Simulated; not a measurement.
# N2H4, r2SCAN: a self-consistent calculation at fixed positions

Program: an electronic-structure code (development build), plane waves with its own PAW datasets. The system is an isolated atom, molecule or cluster in a periodic box.

## Input

Lengths are in Å, energies in eV and positions fractional. Keys for the starting density, mixing and convergence are left out.

```yaml
crystal:
  lattice:
    - [9.673664, 0.0, 0.0]
    - [0.0, 10.000674, 0.0]
    - [0.0, 0.0, 10.321496]
  atoms:
    - { symbol: "N", position: [0.498285718, 0.524888889, 0.558081308], spin: 0.5 }
    - { symbol: "N", position: [0.484151477, 0.494872348, 0.42856671], spin: 0.5 }
    - { symbol: H, position: [0.575985335, 0.592521571, 0.56344221] }
    - { symbol: H, position: [0.535280934, 0.439552497, 0.602037333] }
    - { symbol: H, position: [0.420091645, 0.407478429, 0.423386853] }
    - { symbol: H, position: [0.579908355, 0.46190083, 0.397962667] }
kpoints:
  mp_grid: { grid: [1, 1, 1], shift: [0.0, 0.0, 0.0] }
magnetization:
  spin_polarized: true
scf:
  occupations: { method: fermi_dirac }
hamiltonian:
  pseudopotentials: { kind: paw }
  xc: r2scan
basis:
  ecutwfc: 500
total_charge: 1
```

## Result

- Free energy: -826.0688 eV per cell, -137.6781 eV per atom (its zero depends on the PAW datasets)
- Energy extrapolated to zero smearing: -826.0688 eV per cell
- Valence electrons: 13
- k-points at the start of the run: 1
- Spin: collinear
- Total spin moment of the cell: about 1.0 μB

Electrons near each atom are the smooth valence density's integral over a sphere (radii in Å: N 1.02, H 0.66). The spheres may overlap, only waves up to 11 Å⁻¹ are summed, and the values aren't ionic charges. The spin moments are the program's own, from other spheres that don't overlap.

| Atom | Electrons | Spin moment, μB |
|---|---|---|
| N 1 | 5.46 | 0.14 |
| N 2 | 5.40 | 0.14 |
| H 3 | 0.96 | 0.00 |
| H 4 | 0.90 | 0.03 |
| H 5 | 0.85 | -0.01 |
| H 6 | 0.89 | 0.04 |

Long-wave Fourier components of the smooth valence density, as its integral over the cell times exp(-iG·r), in electrons:

| h k l | d, Å | Re | Im |
|---|---|---|---|
| 0 0 1 | 10.322 | -11.3 | -0.43 |
| 0 1 0 | 10.001 | -12.2 | 0.20 |
| 1 0 0 | 9.674 | -12.2 | -0.09 |
| 0 1 1 | 7.182 | 10.0 | 0.20 |
| 0 1 -1 | 7.182 | 11.2 | -0.67 |
| 1 0 1 | 7.058 | 10.3 | 0.46 |
| 1 0 -1 | 7.058 | 11.0 | -0.27 |
| 1 1 0 | 6.953 | 11.3 | -0.12 |
| 1 -1 0 | 6.953 | 11.7 | 0.30 |
| 1 1 1 | 5.767 | -9.01 | -0.22 |
| 1 1 -1 | 5.767 | -10.6 | 0.50 |
| 1 -1 1 | 5.767 | -10.4 | -0.72 |
| 1 -1 -1 | 5.767 | -9.98 | 0.05 |
| 0 0 2 | 5.161 | 7.14 | 0.56 |

This state isn't known to be the ground state.
